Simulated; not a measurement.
# Te2Ir2S2, PBE: a self-consistent calculation at fixed positions

Program: an electronic-structure code (development build), plane waves with its own PAW datasets. The cell is a known structure type with other elements put in, then strained and with its atoms displaced. It was generated, and needn't be a real material.

## Input

Lengths are in Å, energies in eV and positions fractional. Keys for the starting density, mixing and convergence are left out.

```yaml
crystal:
  lattice:
    - [3.042492, 3.72095, -0.182518]
    - [3.013182, -3.696982, 0.151939]
    - [0.030381, 0.271718, -6.177626]
  atoms:
    - { symbol: Te, position: [0.38211, 0.626084, 0.775577] }
    - { symbol: Te, position: [0.611046, 0.367812, 0.236188] }
    - { symbol: Ir, position: [0.035981, 0.001174, 0.009594] }
    - { symbol: Ir, position: [0.984791, 0.99188, 0.508609] }
    - { symbol: S, position: [0.800839, 0.20781, 0.752524] }
    - { symbol: S, position: [0.172361, 0.794754, 0.251379] }
kpoints:
  mp_grid: { grid: [4, 4, 3], shift: [0.5, 0.0, 0.5] }
magnetization:
  spin_polarized: false
scf:
  occupations: { method: fermi_dirac }
  lower_state_search: "off"
hamiltonian:
  pseudopotentials: { kind: paw }
  xc: pbe
basis:
  ecutwfc: 420
```

## Result

- Free energy: -39630.0726 eV per cell, -6605.0121 eV per atom (its zero depends on the PAW datasets)
- Energy extrapolated to zero smearing: -39629.9924 eV per cell
- Valence electrons: 78
- k-points at the start of the run: 24
- Spin: not polarised

Electrons near each atom are the smooth valence density's integral over a sphere (radii in Å: Te 1.40, Ir 1.40, S 1.32). The spheres may overlap, only waves up to 11 Å⁻¹ are summed, and the values aren't ionic charges.

| Atom | Electrons |
|---|---|
| Te 1 | 13.81 |
| Te 2 | 13.80 |
| Ir 3 | 16.07 |
| Ir 4 | 16.41 |
| S 5 | 5.78 |
| S 6 | 6.11 |

Long-wave Fourier components of the smooth valence density, as its integral over the cell times exp(-iG·r), in electrons:

| h k l | d, Å | Re | Im |
|---|---|---|---|
| 0 0 1 | 6.159 | 3.39 | -0.22 |
| 1 0 0 | 4.702 | 11.1 | -1.86 |
| 0 1 0 | 4.669 | 12.0 | 0.24 |
| 1 0 1 | 3.858 | 5.49 | -4.60 |
| 0 1 -1 | 3.811 | 7.31 | 0.16 |
| 1 -1 0 | 3.698 | 18.9 | -2.57 |
| 0 1 1 | 3.636 | -10.9 | -0.56 |
| 1 0 -1 | 3.627 | -9.95 | -4.00 |
| 1 -1 1 | 3.303 | -23.9 | -2.59 |
| 0 0 2 | 3.079 | -3.34 | -0.87 |
| 1 -1 -1 | 3.053 | 21.9 | -1.52 |
| 1 1 0 | 3.028 | 43.4 | 0.32 |
| 1 1 1 | 2.727 | 3.86 | -3.42 |
| 1 1 -1 | 2.707 | 0.03 | -3.30 |

This state isn't known to be the ground state.
